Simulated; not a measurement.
# K2Sc2S4, PBE: a self-consistent calculation at fixed positions

Program: an electronic-structure code (development build), plane waves with its own PAW datasets. The cell is strained, with displaced atoms. It was generated, and needn't be a real material.

## Input

Lengths are in Å, energies in eV and positions fractional. Keys for the starting density, mixing and convergence are left out.

```yaml
crystal:
  lattice:
    - [5.782986, 3.323598, -0.004661]
    - [-1.943982, 3.351866, 0.008212]
    - [1.915433, 1.118825, 7.348748]
  atoms:
    - { symbol: K, position: [0.997272, 0.990992, 0.99237] }
    - { symbol: K, position: [0.504756, 0.474053, 0.012502] }
    - { symbol: Sc, position: [0.013799, 0.505525, 0.501268] }
    - { symbol: Sc, position: [0.504188, 0.977182, 0.483277] }
    - { symbol: S, position: [0.246032, 0.510633, 0.703831] }
    - { symbol: S, position: [0.787403, 0.989094, 0.688973] }
    - { symbol: S, position: [0.21787, 0.003146, 0.32729] }
    - { symbol: S, position: [0.728935, 0.504, 0.303622] }
kpoints:
  mp_grid: { grid: [3, 5, 3], shift: [0.0, 0.5, 0.5] }
magnetization:
  spin_polarized: false
scf:
  occupations: { method: cold, width: 0.0336 }
  lower_state_search: "off"
hamiltonian:
  pseudopotentials: { kind: paw }
  xc: pbe
basis:
  ecutwfc: 420
```

## Result

- Free energy: -10969.2057 eV per cell, -1371.1507 eV per atom (its zero depends on the PAW datasets)
- Energy extrapolated to zero smearing: -10969.2057 eV per cell
- Valence electrons: 64
- k-points at the start of the run: 23
- Spin: not polarised

Electrons near each atom are the smooth valence density's integral over a sphere (radii in Å: K 1.40, Sc 1.40, S 1.32). The spheres may overlap, only waves up to 11 Å⁻¹ are summed, and the values aren't ionic charges.

| Atom | Electrons |
|---|---|
| K 1 | 7.88 |
| K 2 | 7.85 |
| Sc 3 | 9.59 |
| Sc 4 | 9.43 |
| S 5 | 5.36 |
| S 6 | 5.36 |
| S 7 | 5.45 |
| S 8 | 5.39 |

Long-wave Fourier components of the smooth valence density, as its integral over the cell times exp(-iG·r), in electrons:

| h k l | d, Å | Re | Im |
|---|---|---|---|
| 0 0 1 | 7.350 | -11.4 | -0.80 |
| 1 0 0 | 6.387 | 1.68 | -0.27 |
| 1 0 1 | 5.703 | -0.06 | 4.04 |
| 1 0 -1 | 4.252 | -1.16 | -1.50 |
| 0 1 0 | 3.875 | -0.01 | 1.25 |
| 1 0 2 | 3.676 | 0.64 | -1.00 |
| 0 0 2 | 3.675 | 15.5 | 1.77 |
| 0 1 1 | 3.434 | -0.93 | -1.97 |
| 0 1 -1 | 3.422 | -0.15 | -1.99 |
| 1 -1 0 | 3.320 | -0.61 | 0.17 |
| 1 1 0 | 3.305 | -0.88 | 1.18 |
| 2 0 1 | 3.297 | -1.15 | 0.75 |
| 1 -1 1 | 3.207 | 12.1 | -2.28 |
| 1 1 1 | 3.203 | 12.0 | 1.74 |

This state isn't known to be the ground state.
